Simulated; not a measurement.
# S4Rb2Pd3, PBE: a self-consistent calculation at fixed positions

Program: an electronic-structure code (development build), plane waves with its own PAW datasets. The cell is a known structure type with other elements put in, at an estimated volume. It was generated, and needn't be a real material.

## Input

Lengths are in Å, energies in eV and positions fractional. Keys for the starting density, mixing and convergence are left out.

```yaml
crystal:
  lattice:
    - [3.103486, 0.0, 5.251895]
    - [3.104723, -6.936767, 0.0]
    - [3.10596, 0.0, -5.251895]
  atoms:
    - { symbol: S, position: [0.557, 0.214, 0.22] }
    - { symbol: S, position: [0.229, 0.214, 0.566] }
    - { symbol: S, position: [0.443, 0.786, 0.78] }
    - { symbol: S, position: [0.771, 0.786, 0.434] }
    - { symbol: Rb, position: [0.163, 0.674, 0.163] }
    - { symbol: Rb, position: [0.837, 0.326, 0.837] }
    - { symbol: Pd, position: [0.5, 0.0, 0.5] }
    - { symbol: Pd, position: [0.0, 0.0, 0.5] }
    - { symbol: Pd, position: [0.5, 0.0, 0.0] }
kpoints:
  mp_grid: { grid: [4, 3, 4], shift: [0.5, 0.5, 0.5] }
magnetization:
  spin_polarized: false
scf:
  occupations: { method: fermi_dirac }
  lower_state_search: "off"
hamiltonian:
  pseudopotentials: { kind: paw }
  xc: pbe
basis:
  ecutwfc: 420
```

## Result

- Free energy: -31067.9871 eV per cell, -3451.9986 eV per atom (its zero depends on the PAW datasets)
- Energy extrapolated to zero smearing: -31067.9865 eV per cell
- Valence electrons: 96
- k-points at the start of the run: 24
- Spin: not polarised

Electrons near each atom are the smooth valence density's integral over a sphere (radii in Å: S 1.32, Rb 1.40, Pd 1.40). The spheres may overlap, only waves up to 11 Å⁻¹ are summed, and the values aren't ionic charges.

| Atom | Electrons |
|---|---|
| S 1 | 5.52 |
| S 2 | 5.52 |
| S 3 | 5.52 |
| S 4 | 5.52 |
| Rb 5 | 7.45 |
| Rb 6 | 7.45 |
| Pd 7 | 17.65 |
| Pd 8 | 17.58 |
| Pd 9 | 17.69 |

Long-wave Fourier components of the smooth valence density, as the integral over the cell of the density times exp(-iG·r), in electrons:

| h k l | d, Å | Re | Im |
|---|---|---|---|
| 0 1 0 | 6.937 | 47.2 | 0.00 |
| 1 0 -1 | 5.252 | -11.9 | 0.00 |
| 0 0 1 | 4.988 | -15.0 | 0.00 |
| 0 1 1 | 4.988 | -15.0 | 0.00 |
| 1 0 0 | 4.987 | -15.7 | 0.00 |
| 1 1 0 | 4.987 | -15.7 | 0.00 |
| 1 1 -1 | 4.187 | -21.1 | 0.00 |
| 1 -1 -1 | 4.187 | -21.1 | 0.00 |
| 0 1 -1 | 3.498 | -20.0 | 0.00 |
| 0 2 1 | 3.498 | -20.0 | 0.00 |
| 1 2 0 | 3.497 | -19.8 | 0.00 |
| 1 -1 0 | 3.497 | -19.8 | 0.00 |
| 0 2 0 | 3.468 | 21.2 | 0.00 |
| 1 1 1 | 3.105 | 7.73 | 0.00 |

This state isn't known to be the ground state.
